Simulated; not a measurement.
# Te2Cu3O6Br2Al, PBE: a self-consistent calculation at fixed positions

Program: an electronic-structure code (development build), plane waves with its own PAW datasets. The cell is a crystal's, with a point defect. It was generated, and needn't be a real material.

## Input

Lengths are in Å, energies in eV and positions fractional. Keys for the starting density, mixing and convergence are left out.

```yaml
crystal:
  lattice:
    - [-8.326572, -0.042876, -0.036683]
    - [-1.410575, -3.145816, 4.408604]
    - [-1.377747, 3.186895, 4.447887]
  atoms:
    - { symbol: Te, position: [0.756225, 0.673613, 0.674966] }
    - { symbol: Te, position: [0.245941, 0.316223, 0.36428] }
    - { symbol: Cu, position: [0.641973, 0.083322, 0.083243], spin: 1.0 }
    - { symbol: Cu, position: [0.360302, 0.910424, 0.92363], spin: 1.0 }
    - { symbol: O, position: [0.625567, 0.374329, 0.772328] }
    - { symbol: O, position: [0.356146, 0.217012, 0.618971] }
    - { symbol: O, position: [0.344119, 0.611715, 0.216859] }
    - { symbol: O, position: [0.619606, 0.784572, 0.384194] }
    - { symbol: Cu, position: [0.52802, 0.494867, 0.488221], spin: -1.0 }
    - { symbol: O, position: [0.357761, 0.142597, 0.127085] }
    - { symbol: O, position: [0.599845, 0.872505, 0.867395] }
    - { symbol: Br, position: [0.860603, 0.223691, 0.210043] }
    - { symbol: Br, position: [0.136276, 0.816599, 0.7846] }
    - { symbol: Al, position: [0.030278, 0.42588, 0.844895] }
kpoints:
  mp_grid: { grid: [3, 4, 4], shift: [0.0, 0.5, 0.5] }
magnetization:
  spin_polarized: true
scf:
  occupations: { method: fermi_dirac }
hamiltonian:
  pseudopotentials: { kind: paw }
  xc: pbe
total_charge: 2
basis:
  ecutwfc: 420
```

## Result

- Free energy: -43349.9837 eV per cell, -3096.4274 eV per atom (its zero depends on the PAW datasets)
- Energy extrapolated to zero smearing: -43349.9089 eV per cell
- Valence electrons: 140
- k-points at the start of the run: 24
- Spin: collinear
- Total spin moment of the cell: about 0.2 μB

Electrons near each atom are the smooth valence density's integral over a sphere (radii in Å: Te 1.40, Cu 1.40, O 0.95, Br 1.40, Al 1.40). The spheres may overlap, only waves up to 11 Å⁻¹ are summed, and the values aren't ionic charges. The spin moments are the program's own, from other spheres that don't overlap.

| Atom | Electrons | Spin moment, μB |
|---|---|---|
| Te 1 | 14.29 | 0.00 |
| Te 2 | 15.13 | 0.00 |
| Cu 3 | 18.69 | 0.17 |
| Cu 4 | 19.09 | 0.34 |
| O 5 | 5.65 | -0.02 |
| O 6 | 5.83 | 0.01 |
| O 7 | 5.72 | 0.03 |
| O 8 | 5.65 | -0.03 |
| Cu 9 | 19.01 | -0.29 |
| O 10 | 5.65 | 0.03 |
| O 11 | 5.66 | 0.03 |
| Br 12 | 6.07 | 0.00 |
| Br 13 | 6.06 | 0.01 |
| Al 14 | 1.98 | -0.01 |

Long-wave Fourier components of the smooth valence density, as its integral over the cell times exp(-iG·r), in electrons:

| h k l | d, Å | Re | Im |
|---|---|---|---|
| 1 0 0 | 7.953 | -53.1 | 0.50 |
| 0 0 1 | 5.184 | 3.33 | 1.40 |
| 0 1 0 | 5.123 | 4.17 | -2.01 |
| 1 1 0 | 4.716 | -12.3 | -4.48 |
| 1 0 1 | 4.705 | -9.78 | 0.33 |
| 1 1 1 | 4.478 | 13.0 | -1.76 |
| 0 1 1 | 4.434 | 22.9 | 2.83 |
| 1 0 -1 | 4.053 | 6.18 | -2.66 |
| 1 -1 0 | 3.989 | 5.68 | -2.80 |
| 2 0 0 | 3.976 | -16.4 | -5.81 |
| 2 1 1 | 3.524 | -6.46 | -6.89 |
| 2 1 0 | 3.461 | -10.3 | 5.81 |
| 1 -1 -1 | 3.461 | -80.9 | 2.94 |
| 2 0 1 | 3.435 | -7.31 | 7.54 |

This state isn't known to be the ground state.
